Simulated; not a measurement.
# Cu2O6Li2, PBE +U: a self-consistent calculation at fixed positions

Program: an electronic-structure code (development build), plane waves with its own PAW datasets. The cell is a known structure type with other elements put in, at an estimated volume. It was generated, and needn't be a real material.

## Input

Lengths are in Å, energies in eV and positions fractional. Keys for the starting density, mixing and convergence are left out.

```yaml
crystal:
  lattice:
    - [5.01399544, 0.0, 0.0]
    - [-2.50699772, 4.34225601, 0.0]
    - [-2.50699772, 1.44741502, 4.50049805]
  atoms:
    - { symbol: Cu, position: [0.0, 0.0, 0.0] }
    - { symbol: Cu, position: [0.5, 0.5, 0.5] }
    - { symbol: O, position: [0.1036, 0.306, 0.1581] }
    - { symbol: O, position: [0.694, 0.6395, 0.1581] }
    - { symbol: O, position: [0.3605, 0.8964, 0.1581] }
    - { symbol: O, position: [0.194, 0.3964, 0.6581] }
    - { symbol: O, position: [0.8605, 0.806, 0.6581] }
    - { symbol: O, position: [0.6036, 0.1395, 0.6581] }
    - { symbol: Li, position: [0.225, 0.775, 0.675] }
    - { symbol: Li, position: [0.725, 0.275, 0.175] }
kpoints:
  mp_grid: { grid: [4, 4, 4], shift: [0.0, 0.0, 0.5] }
magnetization:
  spin_polarized: false
scf:
  occupations: { method: methfessel_paxton, width: 0.0292 }
hamiltonian:
  pseudopotentials: { kind: paw }
  xc: pbe
  hubbard:
    projectors: all-electron-ortho-atomic
    sites: [{ species: Cu, l: d, u_eff: 1.03 }]
basis:
  ecutwfc: 420
```

## Result

- Free energy: -17051.9480 eV per cell, -1705.1948 eV per atom (its zero depends on the PAW datasets)
- Energy extrapolated to zero smearing: -17051.9480 eV per cell
- Valence electrons: 80
- k-points at the start of the run: 10
- Spin: not polarised

Electrons near each atom are the smooth valence density's integral over a sphere (radii in Å: Cu 1.40, O 0.95, Li 1.40). The spheres may overlap, only waves up to 11 Å⁻¹ are summed, and the values aren't ionic charges.

| Atom | Electrons |
|---|---|
| Cu 1 | 19.53 |
| Cu 2 | 19.53 |
| O 3 | 5.48 |
| O 4 | 5.48 |
| O 5 | 5.48 |
| O 6 | 5.48 |
| O 7 | 5.48 |
| O 8 | 5.48 |
| Li 9 | 3.84 |
| Li 10 | 3.84 |

Eigenvalues of the Hubbard occupation matrices (for one spin):

- Cu 1 3d: 0.80 0.80 0.97 0.98 0.98
- Cu 2 3d: 0.80 0.80 0.97 0.98 0.98

Long-wave Fourier components of the smooth valence density, as its integral over the cell times exp(-iG·r), in electrons:

| h k l | d, Å | Re | Im |
|---|---|---|---|
| 1 0 -1 | 3.652 | 29.4 | -2.60 |
| 0 1 1 | 3.652 | 29.4 | 2.60 |
| 1 -1 0 | 3.652 | 29.4 | 2.60 |
| 0 1 -1 | 2.665 | 26.1 | -1.32 |
| 1 0 1 | 2.665 | 26.1 | 1.32 |
| 1 -1 -2 | 2.665 | 26.1 | -1.32 |
| 2 -1 -1 | 2.507 | 18.9 | 0.00 |
| 1 1 0 | 2.507 | 18.9 | 0.00 |
| 1 -2 -1 | 2.507 | 18.9 | 0.00 |
| 0 0 2 | 2.250 | 14.4 | -21.4 |
| 1 1 1 | 2.190 | -13.4 | -8.69 |
| 1 1 -1 | 2.190 | 13.4 | -8.69 |
| 1 -2 0 | 2.190 | -13.4 | -8.69 |
| 1 -2 -2 | 2.190 | 13.4 | -8.69 |

This state isn't known to be the ground state.
